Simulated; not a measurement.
# EuMo6S8, r2SCAN: a self-consistent calculation at fixed positions

Program: an electronic-structure code (development build), plane waves with its own PAW datasets. The cell is disordered. It was generated, and needn't be a real material.

## Input

Lengths are in Å, energies in eV and positions fractional. Keys for the starting density, mixing and convergence are left out.

```yaml
crystal:
  lattice:
    - [6.517018, -0.211, -0.423278]
    - [-0.397576, 7.186789, 1.13679]
    - [0.464916, 1.333463, 6.888223]
  atoms:
    - { symbol: Eu, position: [0.789724, 0.185239, 0.730126] }
    - { symbol: Mo, position: [0.111415, 0.357907, 0.012724] }
    - { symbol: Mo, position: [0.180178, 0.424102, 0.413915] }
    - { symbol: Mo, position: [0.827782, 0.652948, 0.703964] }
    - { symbol: Mo, position: [0.631451, 0.579794, 0.341378] }
    - { symbol: Mo, position: [0.262152, 0.047708, 0.81805] }
    - { symbol: Mo, position: [0.468507, 0.019293, 0.442694] }
    - { symbol: S, position: [0.030701, 0.784148, 0.338256] }
    - { symbol: S, position: [0.89829, 0.772187, 0.025034] }
    - { symbol: S, position: [0.550797, 0.78753, 0.901253] }
    - { symbol: S, position: [0.461368, 0.426424, 0.780992] }
    - { symbol: S, position: [0.671564, 0.322533, 0.141869] }
    - { symbol: S, position: [0.749125, 0.978186, 0.179151] }
    - { symbol: S, position: [0.238416, 0.673641, 0.628681] }
    - { symbol: S, position: [0.982449, 0.084199, 0.395275] }
kpoints:
  mp_grid: { grid: [3, 3, 3], shift: [0.5, 0.5, 0.5] }
magnetization:
  spin_polarized: false
scf:
  occupations: { method: fermi_dirac }
  lower_state_search: standard
hamiltonian:
  pseudopotentials: { kind: paw }
  xc: r2scan
basis:
  ecutwfc: 500
```

## Result

- Free energy: -45809.9968 eV per cell, -3053.9998 eV per atom (its zero depends on the PAW datasets)
- Energy extrapolated to zero smearing: -45809.6721 eV per cell
- Valence electrons: 149
- k-points at the start of the run: 14
- Spin: not polarised

Electrons near each atom are the smooth valence density's integral over a sphere (radii in Å: Eu 1.40, Mo 1.40, S 1.32). The spheres may overlap, only waves up to 11 Å⁻¹ are summed, and the values aren't ionic charges.

| Atom | Electrons |
|---|---|
| Eu 1 | 14.68 |
| Mo 2 | 12.15 |
| Mo 3 | 12.19 |
| Mo 4 | 12.26 |
| Mo 5 | 12.19 |
| Mo 6 | 12.13 |
| Mo 7 | 12.16 |
| S 8 | 5.39 |
| S 9 | 5.37 |
| S 10 | 5.25 |
| S 11 | 5.26 |
| S 12 | 5.19 |
| S 13 | 5.38 |
| S 14 | 5.33 |
| S 15 | 5.27 |

Long-wave Fourier components of the smooth valence density, as the integral over the cell of the density times exp(-iG·r), in electrons:

| h k l | d, Å | Re | Im |
|---|---|---|---|
| 0 1 0 | 6.828 | -3.41 | -7.32 |
| 0 0 1 | 6.619 | -11.3 | 10.5 |
| 1 0 0 | 6.501 | 4.88 | 7.90 |
| 0 1 1 | 5.838 | 5.66 | 2.00 |
| 1 -1 0 | 4.965 | 2.89 | 3.71 |
| 1 0 1 | 4.711 | 6.61 | 3.87 |
| 1 0 -1 | 4.568 | 9.57 | -1.89 |
| 1 1 0 | 4.487 | -16.8 | -4.44 |
| 1 -1 -1 | 4.478 | -1.54 | 11.0 |
| 1 1 1 | 4.221 | 4.90 | -0.38 |
| 0 1 -1 | 4.109 | -2.89 | -13.5 |
| 1 -1 1 | 3.606 | 13.8 | -4.53 |
| 0 2 1 | 3.563 | 3.28 | 4.21 |
| 0 1 2 | 3.474 | -2.27 | 1.79 |

This state isn't known to be the ground state. Spin polarisation was switched off, and a magnetic state may lie much lower.
